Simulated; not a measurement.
# La9Mg9Au3Ga6, r2SCAN: a self-consistent calculation at fixed positions

Program: an electronic-structure code (development build), plane waves with its own PAW datasets. The cell is a stack of two films. It was generated, and needn't be a real material.

## Input

Lengths are in Å, energies in eV and positions fractional. Keys for the starting density, mixing and convergence are left out.

```yaml
crystal:
  lattice:
    - [7.744282, -0.008501, 0.036216]
    - [-3.879503, 6.635471, -0.032342]
    - [0.066577, -0.030215, 14.108585]
  atoms:
    - { symbol: La, position: [0.319026, 0.214856, 0.070994] }
    - { symbol: La, position: [0.167781, 0.664187, 0.067791] }
    - { symbol: La, position: [0.753645, 0.790601, 0.072389] }
    - { symbol: Mg, position: [0.972881, 0.213297, 0.239503] }
    - { symbol: Mg, position: [0.501466, 0.979713, 0.226442] }
    - { symbol: Mg, position: [0.758871, 0.459867, 0.238048] }
    - { symbol: Au, position: [0.080406, 0.892267, 0.223654] }
    - { symbol: Au, position: [0.395875, 0.556543, 0.22458] }
    - { symbol: Au, position: [0.752083, 0.233704, 0.082506] }
    - { symbol: Ga, position: [0.842872, 0.290856, 0.573135] }
    - { symbol: Ga, position: [0.813378, 0.277903, 0.889537] }
    - { symbol: Ga, position: [0.147382, 0.961493, 0.572222] }
    - { symbol: Ga, position: [0.159604, 0.960578, 0.87836] }
    - { symbol: Ga, position: [0.486455, 0.627125, 0.420313] }
    - { symbol: Ga, position: [0.477777, 0.606112, 0.727407] }
    - { symbol: Mg, position: [0.730974, 0.619467, 0.574278] }
    - { symbol: Mg, position: [0.742563, 0.590654, 0.887467] }
    - { symbol: Mg, position: [0.215319, 0.358023, 0.572153] }
    - { symbol: Mg, position: [0.248807, 0.378222, 0.892606] }
    - { symbol: Mg, position: [0.485249, 0.8385, 0.572263] }
    - { symbol: Mg, position: [0.484973, 0.862742, 0.887088] }
    - { symbol: La, position: [0.054929, 0.617693, 0.414842] }
    - { symbol: La, position: [0.071121, 0.626661, 0.732507] }
    - { symbol: La, position: [0.913908, 0.032835, 0.418489] }
    - { symbol: La, position: [0.908058, 0.035571, 0.733257] }
    - { symbol: La, position: [0.478165, 0.192976, 0.401493] }
    - { symbol: La, position: [0.495554, 0.208676, 0.733265] }
kpoints:
  mp_grid: { grid: [3, 3, 2], shift: [0.5, 0.5, 0.0] }
magnetization:
  spin_polarized: false
scf:
  occupations: { method: fermi_dirac }
  lower_state_search: "off"
hamiltonian:
  pseudopotentials: { kind: paw }
  xc: r2scan
basis:
  ecutwfc: 500
```

## Result

- Free energy: -135961.5790 eV per cell, -5035.6140 eV per atom (its zero depends on the PAW datasets)
- Energy extrapolated to zero smearing: -135961.2852 eV per cell
- Valence electrons: 324
- k-points at the start of the run: 10
- Spin: not polarised

Electrons near each atom are the smooth valence density's integral over a sphere (radii in Å: La 1.40, Mg 1.40, Au 1.40, Ga 1.40). The spheres may overlap, only waves up to 11 Å⁻¹ are summed, and the values aren't ionic charges.

| Atom | Electrons |
|---|---|
| La 1 | 8.19 |
| La 2 | 8.15 |
| La 3 | 8.16 |
| Mg 4 | 8.95 |
| Mg 5 | 8.95 |
| Mg 6 | 8.94 |
| Au 7 | 17.90 |
| Au 8 | 17.81 |
| Au 9 | 17.85 |
| Ga 10 | 12.09 |
| Ga 11 | 11.96 |
| Ga 12 | 12.09 |
| Ga 13 | 12.06 |
| Ga 14 | 11.94 |
| Ga 15 | 12.02 |
| Mg 16 | 8.90 |
| Mg 17 | 8.94 |
| Mg 18 | 8.97 |
| Mg 19 | 8.91 |
| Mg 20 | 8.92 |
| Mg 21 | 8.85 |
| La 22 | 8.17 |
| La 23 | 8.21 |
| La 24 | 8.24 |
| La 25 | 8.21 |
| La 26 | 8.18 |
| La 27 | 8.21 |

Long-wave Fourier components of the smooth valence density, as its integral over the cell times exp(-iG·r), in electrons:

| h k l | d, Å | Re | Im |
|---|---|---|---|
| 0 0 1 | 14.108 | 2.62 | -7.22 |
| 0 0 2 | 7.054 | -14.4 | -16.9 |
| 1 -1 0 | 6.694 | -0.24 | 4.10 |
| 1 0 0 | 6.681 | -0.16 | 0.58 |
| 0 1 0 | 6.631 | -4.79 | -0.37 |
| 1 -1 1 | 6.072 | -15.5 | -6.27 |
| 1 0 1 | 6.052 | 0.47 | 6.86 |
| 1 0 -1 | 6.024 | 2.76 | 8.70 |
| 1 -1 -1 | 6.024 | -14.7 | -10.6 |
| 0 1 -1 | 6.011 | 3.05 | -10.4 |
| 0 1 1 | 5.991 | 6.64 | -14.1 |
| 1 -1 2 | 4.881 | -7.80 | 6.89 |
| 1 0 2 | 4.865 | 11.1 | 6.35 |
| 0 1 -2 | 4.842 | 8.28 | -9.01 |

This state isn't known to be the ground state.
